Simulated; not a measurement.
# TbO4BrBi2, PBE: a self-consistent calculation at fixed positions

Program: an electronic-structure code (development build), plane waves with its own PAW datasets. The cell is strained, with displaced atoms. It was generated, and needn't be a real material.

## Input

Lengths are in Å, energies in eV and positions fractional. Keys for the starting density, mixing and convergence are left out.

```yaml
crystal:
  lattice:
    - [3.827478, 0.007602, 0.010263]
    - [0.007602, 3.830433, -0.008044]
    - [0.024221, -0.018985, 9.017214]
  symmetry: { detect: false, time_reversal: true }
  atoms:
    - { symbol: Tb, position: [0.991105, 0.04072, 0.989655], spin: 6.0 }
    - { symbol: O, position: [0.542618, 0.96968, 0.859254] }
    - { symbol: O, position: [0.007899, 0.527778, 0.854391] }
    - { symbol: O, position: [0.45451, 0.98356, 0.157256] }
    - { symbol: O, position: [0.993534, 0.476264, 0.145148] }
    - { symbol: Br, position: [0.002236, 0.014453, 0.506098] }
    - { symbol: Bi, position: [0.48196, 0.48218, 0.733947] }
    - { symbol: Bi, position: [0.530524, 0.496795, 0.275068] }
kpoints:
  mp_grid: { grid: [5, 5, 2], shift: [0.5, 0.0, 0.0] }
magnetization:
  spin_polarized: true
scf:
  occupations: { method: fermi_dirac, width: 0.0585 }
  lower_state_search: standard
hamiltonian:
  pseudopotentials: { kind: paw }
  xc: pbe
basis:
  ecutwfc: 420
```

## Result

- Free energy: -39794.1496 eV per cell, -4974.2687 eV per atom (its zero depends on the PAW datasets)
- Energy extrapolated to zero smearing: -39794.1357 eV per cell
- Valence electrons: 80
- k-points at the start of the run: 26
- Spin: collinear
- Total spin moment of the cell: about 6.1 μB

Electrons near each atom are the smooth valence density's integral over a sphere (radii in Å: Tb 1.40, O 0.95, Br 1.40, Bi 1.40). The spheres may overlap, only waves up to 11 Å⁻¹ are summed, and the values aren't ionic charges. The spin moments are the program's own, from other spheres that don't overlap.

| Atom | Electrons | Spin moment, μB |
|---|---|---|
| Tb 1 | 17.03 | 5.83 |
| O 2 | 5.76 | 0.02 |
| O 3 | 5.77 | 0.02 |
| O 4 | 5.70 | 0.02 |
| O 5 | 5.73 | 0.02 |
| Br 6 | 6.09 | 0.00 |
| Bi 7 | 12.81 | 0.00 |
| Bi 8 | 12.80 | 0.00 |

Long-wave Fourier components of the smooth valence density, as its integral over the cell times exp(-iG·r), in electrons:

| h k l | d, Å | Re | Im |
|---|---|---|---|
| 0 0 1 | 9.017 | 21.8 | 1.09 |
| 0 0 2 | 4.508 | -7.34 | 2.98 |
| 0 1 0 | 3.830 | -2.05 | -3.46 |
| 1 0 0 | 3.827 | -1.08 | 1.31 |
| 0 1 -1 | 3.531 | 11.6 | -2.41 |
| 1 0 1 | 3.530 | 12.8 | 1.74 |
| 0 1 1 | 3.520 | 10.6 | -1.23 |
| 1 0 -1 | 3.516 | 11.2 | -0.47 |
| 0 0 3 | 3.006 | -2.36 | 3.36 |
| 1 0 2 | 2.926 | 26.2 | 0.45 |
| 0 1 -2 | 2.925 | 29.5 | -3.05 |
| 0 1 2 | 2.913 | 26.2 | -1.86 |
| 1 0 -2 | 2.910 | 31.2 | 0.19 |
| 1 1 0 | 2.713 | 10.1 | -3.13 |

This state isn't known to be the ground state. An open f shell has many self-consistent states, and a run often ends in a higher one.
